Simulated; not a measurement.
# P2Fe2Se6, ωPBEh: a self-consistent calculation at fixed positions

Program: an electronic-structure code (development build), plane waves with its own PAW datasets. The cell is strained, with displaced atoms. It was generated, and needn't be a real material.

## Input

Lengths are in Å, energies in eV and positions fractional. Keys for the starting density, mixing and convergence are left out.

```yaml
crystal:
  lattice:
    - [6.35359, -0.016331, -0.008226]
    - [-3.190938, 5.48942, -0.005167]
    - [-3.190175, 1.823961, 6.699947]
  atoms:
    - { symbol: P, position: [0.585337, 0.441625, 0.6601] }
    - { symbol: Fe, position: [0.820785, 0.162609, 0.486124] }
    - { symbol: Fe, position: [0.17867, 0.869063, 0.502284] }
    - { symbol: Se, position: [0.571912, 0.054995, 0.758652] }
    - { symbol: Se, position: [0.918303, 0.752188, 0.72743] }
    - { symbol: Se, position: [0.2228, 0.388468, 0.751154] }
    - { symbol: P, position: [0.451714, 0.562701, 0.331509] }
    - { symbol: Se, position: [0.381781, 0.940256, 0.20209] }
    - { symbol: Se, position: [0.097046, 0.285092, 0.215465] }
    - { symbol: Se, position: [0.724063, 0.588701, 0.249447] }
kpoints:
  mp_grid: { grid: [2, 2, 2], shift: [0, 0, 0] }
magnetization:
  spin_polarized: false
scf:
  occupations: { method: gaussian, width: 0.0604 }
hamiltonian:
  pseudopotentials: { kind: paw }
  xc: wpbeh
basis:
  ecutwfc: 420
```

## Result

The hybrid ran on the mesh above. Its free energy and density were then corrected to a 4×4×3 mesh, by adding the change that a PBE run showed between the two meshes.

- Free energy: -43292.0111 eV per cell, -4329.2011 eV per atom (its zero depends on the PAW datasets)
- Valence electrons: 138
- k-points at the start of the run: 8
- Spin: not polarised

Electrons near each atom are the smooth valence density's integral over a sphere (radii in Å: P 1.39, Fe 1.40, Se 1.40). The spheres may overlap, only waves up to 11 Å⁻¹ are summed, and the values aren't ionic charges.

| Atom | Electrons |
|---|---|
| P 1 | 5.03 |
| Fe 2 | 15.03 |
| Fe 3 | 15.15 |
| Se 4 | 15.05 |
| Se 5 | 15.23 |
| Se 6 | 14.84 |
| P 7 | 5.37 |
| Se 8 | 14.89 |
| Se 9 | 15.11 |
| Se 10 | 15.32 |

Long-wave Fourier components of the smooth valence density, as its integral over the cell times exp(-iG·r), in electrons:

| h k l | d, Å | Re | Im |
|---|---|---|---|
| 0 0 1 | 6.699 | -27.1 | -0.45 |
| 1 -1 -1 | 5.314 | 4.84 | 6.48 |
| 0 1 0 | 5.293 | 11.3 | -2.48 |
| 1 0 0 | 5.286 | 6.80 | -3.76 |
| 1 -1 0 | 4.830 | -6.44 | -2.82 |
| 1 0 -1 | 4.822 | -8.76 | -8.06 |
| 0 1 1 | 4.805 | -10.0 | 2.53 |
| 1 -1 -2 | 3.713 | -9.61 | -1.23 |
| 0 1 -1 | 3.710 | -9.00 | -5.76 |
| 1 0 1 | 3.697 | -13.5 | -2.49 |
| 0 0 2 | 3.349 | -43.7 | -11.7 |
| 1 0 -2 | 3.248 | 17.4 | 4.04 |
| 1 -1 1 | 3.246 | 5.73 | 2.63 |
| 0 1 2 | 3.236 | 19.1 | -3.43 |

This state isn't known to be the ground state.
